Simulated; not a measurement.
# V2P2Na2O10, PBE: a self-consistent calculation at fixed positions

Program: an electronic-structure code (development build), plane waves with its own PAW datasets. The cell matches entry 1001468 of the Crystallography Open Database, at 1.029 times its volume per atom.

## Input

Lengths are in Å, energies in eV and positions fractional. Keys for the starting density, mixing and convergence are left out.

```yaml
crystal:
  lattice:
    - [6.591713, 0.0, 0.0]
    - [0.0, 8.544817, 0.0]
    - [-3.065789, 0.0, 6.504229]
  atoms:
    - { symbol: V, position: [0.7464, 0.2617, 0.0285] }
    - { symbol: V, position: [0.2536, 0.7617, 0.9715] }
    - { symbol: P, position: [0.2495, 0.4344, 0.2487] }
    - { symbol: P, position: [0.7505, 0.9344, 0.7513] }
    - { symbol: Na, position: [0.2473, 0.4129, 0.7167] }
    - { symbol: Na, position: [0.7527, 0.9129, 0.2833] }
    - { symbol: O, position: [0.7486, 0.1793, 0.7472] }
    - { symbol: O, position: [0.2514, 0.6793, 0.2528] }
    - { symbol: O, position: [0.8479, 0.0392, 0.1301] }
    - { symbol: O, position: [0.1521, 0.5392, 0.8699] }
    - { symbol: O, position: [0.0612, 0.3282, 0.0919] }
    - { symbol: O, position: [0.9388, 0.8282, 0.9081] }
    - { symbol: O, position: [0.6439, 0.463, 0.8664] }
    - { symbol: O, position: [0.3561, 0.963, 0.1336] }
    - { symbol: O, position: [0.4282, 0.1793, 0.8994] }
    - { symbol: O, position: [0.5718, 0.6793, 0.1006] }
kpoints:
  mp_grid: { grid: [3, 2, 3], shift: [0.5, 0.0, 0.0] }
magnetization:
  spin_polarized: false
scf:
  occupations: { method: fermi_dirac }
  lower_state_search: "off"
hamiltonian:
  pseudopotentials: { kind: paw }
  xc: pbe
basis:
  ecutwfc: 420
```

## Result

- Free energy: -15967.7275 eV per cell, -997.9830 eV per atom (its zero depends on the PAW datasets)
- Energy extrapolated to zero smearing: -15967.5453 eV per cell
- Valence electrons: 114
- k-points at the start of the run: 10
- Spin: not polarised

Electrons near each atom are the smooth valence density's integral over a sphere (radii in Å: V 1.40, P 1.39, Na 1.40, O 0.95). The spheres may overlap, only waves up to 11 Å⁻¹ are summed, and the values aren't ionic charges.

| Atom | Electrons |
|---|---|
| V 1 | 12.19 |
| V 2 | 12.19 |
| P 3 | 5.11 |
| P 4 | 5.11 |
| Na 5 | 8.74 |
| Na 6 | 8.74 |
| O 7 | 5.39 |
| O 8 | 5.39 |
| O 9 | 5.49 |
| O 10 | 5.49 |
| O 11 | 5.76 |
| O 12 | 5.76 |
| O 13 | 5.35 |
| O 14 | 5.35 |
| O 15 | 5.35 |
| O 16 | 5.35 |

Long-wave Fourier components of the smooth valence density, as the integral over the cell of the density times exp(-iG·r), in electrons:

| h k l | d, Å | Re | Im |
|---|---|---|---|
| 0 0 1 | 6.504 | 53.3 | 0.00 |
| 1 0 0 | 5.963 | -0.81 | 0.00 |
| 1 0 -1 | 5.795 | -1.84 | 0.00 |
| 0 1 1 | 5.176 | 12.4 | -12.7 |
| 0 1 -1 | 5.176 | -12.4 | 12.7 |
| 1 1 0 | 4.890 | 16.2 | 22.1 |
| 1 -1 0 | 4.890 | -16.2 | 22.1 |
| 1 1 -1 | 4.796 | 30.2 | -4.02 |
| 1 -1 -1 | 4.796 | -30.2 | -4.02 |
| 0 2 0 | 4.272 | -9.17 | 11.7 |
| 1 0 1 | 3.682 | 3.45 | 0.00 |
| 0 2 1 | 3.571 | -16.5 | 0.48 |
| 0 2 -1 | 3.571 | -16.5 | 0.48 |
| 1 0 -2 | 3.564 | -1.67 | 0.00 |

This state isn't known to be the ground state.
